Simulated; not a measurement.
# F6Mo2Cr, r2SCAN: a self-consistent calculation at fixed positions

Program: an electronic-structure code (development build), plane waves with its own PAW datasets. The cell is a crystal's, with a point defect. It was generated, and needn't be a real material.

## Input

Lengths are in Å, energies in eV and positions fractional. Keys for the starting density, mixing and convergence are left out.

```yaml
crystal:
  lattice:
    - [2.508298, -4.88592, 0.083969]
    - [2.498574, -1.7157, -4.5797]
    - [6.003764, 0.034119, 0.036042]
  atoms:
    - { symbol: F, position: [0.377975, 0.758229, 0.742457] }
    - { symbol: F, position: [0.123807, 0.38394, 0.751303] }
    - { symbol: F, position: [0.755255, 0.117072, 0.751394] }
    - { symbol: F, position: [0.605781, 0.251682, 0.254595] }
    - { symbol: F, position: [0.875271, 0.629432, 0.24412] }
    - { symbol: F, position: [0.252932, 0.877212, 0.247807] }
    - { symbol: Mo, position: [0.000704, 0.000159, 0.996152] }
    - { symbol: Mo, position: [0.502577, 0.494827, 0.498861] }
    - { symbol: Cr, position: [0.199543, 0.187656, 0.344383] }
kpoints:
  mp_grid: { grid: [4, 4, 4], shift: [0.5, 0.5, 0.5] }
magnetization:
  spin_polarized: false
scf:
  occupations: { method: gaussian, width: 0.0231 }
  lower_state_search: "off"
hamiltonian:
  pseudopotentials: { kind: paw }
  xc: r2scan
basis:
  ecutwfc: 500
```

## Result

- Free energy: -18170.0296 eV per cell, -2018.8922 eV per atom (its zero depends on the PAW datasets)
- Energy extrapolated to zero smearing: -18170.0275 eV per cell
- Valence electrons: 84
- k-points at the start of the run: 32
- Spin: not polarised

Electrons near each atom are the smooth valence density's integral over a sphere (radii in Å: F 0.96, Mo 1.40, Cr 1.40). The spheres may overlap, only waves up to 11 Å⁻¹ are summed, and the values aren't ionic charges.

| Atom | Electrons |
|---|---|
| F 1 | 6.71 |
| F 2 | 6.72 |
| F 3 | 6.71 |
| F 4 | 6.73 |
| F 5 | 6.74 |
| F 6 | 6.78 |
| Mo 7 | 12.40 |
| Mo 8 | 12.43 |
| Cr 9 | 13.04 |

Long-wave Fourier components of the smooth valence density, as its integral over the cell times exp(-iG·r), in electrons:

| h k l | d, Å | Re | Im |
|---|---|---|---|
| 0 0 1 | 5.113 | -6.66 | -9.44 |
| 0 1 0 | 4.619 | 4.79 | -10.3 |
| 1 0 0 | 4.610 | 3.09 | -11.1 |
| 1 1 1 | 4.507 | -1.39 | 11.5 |
| 1 0 1 | 4.100 | 14.0 | 4.03 |
| 0 1 1 | 4.087 | 13.3 | 3.02 |
| 1 1 0 | 4.014 | 15.1 | -6.45 |
| 0 1 -1 | 3.010 | 16.4 | 7.71 |
| 1 0 -1 | 3.000 | 17.7 | 6.48 |
| 1 1 2 | 2.976 | 19.2 | -4.09 |
| 1 -1 0 | 2.820 | 8.93 | -1.27 |
| 2 1 1 | 2.745 | 5.90 | 4.11 |
| 1 2 1 | 2.745 | 7.46 | 5.39 |
| 1 0 2 | 2.596 | 6.37 | 6.04 |

This state isn't known to be the ground state.
